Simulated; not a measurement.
# Cu4NiSi2Bi7, a composed functional: a self-consistent calculation at fixed positions

Program: an electronic-structure code (development build), plane waves with its own PAW datasets. The cell is a known structure type with other elements put in, then strained and with its atoms displaced. It was generated, and needn't be a real material.

## Input

Lengths are in Å, energies in eV and positions fractional. Keys for the starting density, mixing and convergence are left out.

```yaml
crystal:
  lattice:
    - [0.000685, 5.854063, -0.061788]
    - [6.516182, -2.926287, 0.061731]
    - [1.353592, 0.094017, -8.852812]
  atoms:
    - { symbol: Cu, position: [0.716872, 0.424431, 0.839002] }
    - { symbol: Cu, position: [0.300769, 0.574201, 0.145573] }
    - { symbol: Ni, position: [0.039304, 0.021133, 0.002505] }
    - { symbol: Cu, position: [0.150127, 0.287719, 0.545811] }
    - { symbol: Cu, position: [0.861907, 0.698513, 0.444082] }
    - { symbol: Si, position: [0.418826, 0.855843, 0.700666] }
    - { symbol: Si, position: [0.567169, 0.149818, 0.276016] }
    - { symbol: Bi, position: [0.067064, 0.578344, 0.664061] }
    - { symbol: Bi, position: [0.501781, 0.423061, 0.344555] }
    - { symbol: Bi, position: [0.345151, 0.136135, 0.793419] }
    - { symbol: Bi, position: [0.221884, 0.891748, 0.227912] }
    - { symbol: Bi, position: [0.610245, 0.719739, 0.918635] }
    - { symbol: Bi, position: [0.904013, 0.272497, 0.099518] }
    - { symbol: Bi, position: [0.739245, 0.014999, 0.501623] }
kpoints:
  mp_grid: { grid: [4, 3, 2], shift: [0.5, 0.0, 0.5] }
magnetization:
  spin_polarized: false
scf:
  occupations: { method: fermi_dirac }
  lower_state_search: "off"
hamiltonian:
  pseudopotentials: { kind: paw }
  xc:
    exchange: { pbe: { weight: 1.0, kappa: 0.811, mu: 0.1321 } }
    correlation: pbesol
basis:
  ecutwfc: 420
```

## Result

- Free energy: -119220.4402 eV per cell, -8515.7457 eV per atom (its zero depends on the PAW datasets)
- Energy extrapolated to zero smearing: -119220.3131 eV per cell
- Valence electrons: 207
- k-points at the start of the run: 12
- Spin: not polarised

Electrons near each atom are the smooth valence density's integral over a sphere (radii in Å: Cu 1.40, Ni 1.38, Si 1.40, Bi 1.40). The spheres may overlap, only waves up to 11 Å⁻¹ are summed, and the values aren't ionic charges.

| Atom | Electrons |
|---|---|
| Cu 1 | 18.83 |
| Cu 2 | 18.69 |
| Ni 3 | 17.74 |
| Cu 4 | 18.61 |
| Cu 5 | 18.58 |
| Si 6 | 3.97 |
| Si 7 | 4.33 |
| Bi 8 | 13.23 |
| Bi 9 | 13.21 |
| Bi 10 | 13.11 |
| Bi 11 | 13.20 |
| Bi 12 | 12.99 |
| Bi 13 | 13.14 |
| Bi 14 | 13.16 |

Long-wave Fourier components of the smooth valence density, as its integral over the cell times exp(-iG·r), in electrons:

| h k l | d, Å | Re | Im |
|---|---|---|---|
| 0 0 1 | 8.858 | 2.09 | -1.64 |
| 0 1 0 | 6.446 | -17.0 | -5.67 |
| 0 1 1 | 5.618 | 19.6 | -2.86 |
| 1 -1 0 | 5.335 | 19.7 | -3.75 |
| 1 0 0 | 5.324 | 17.6 | -4.57 |
| 0 1 -1 | 4.883 | -6.96 | 1.54 |
| 1 0 1 | 4.733 | -22.3 | -4.58 |
| 1 -1 -1 | 4.656 | -16.9 | 4.84 |
| 1 -1 1 | 4.489 | 12.1 | -1.19 |
| 0 0 2 | 4.429 | 18.0 | 1.40 |
| 1 0 -1 | 4.410 | 6.16 | -5.79 |
| 0 1 2 | 3.929 | 11.6 | -1.56 |
| 1 0 2 | 3.547 | -9.97 | -6.21 |
| 1 -1 -2 | 3.479 | -13.6 | 4.30 |

This state isn't known to be the ground state.
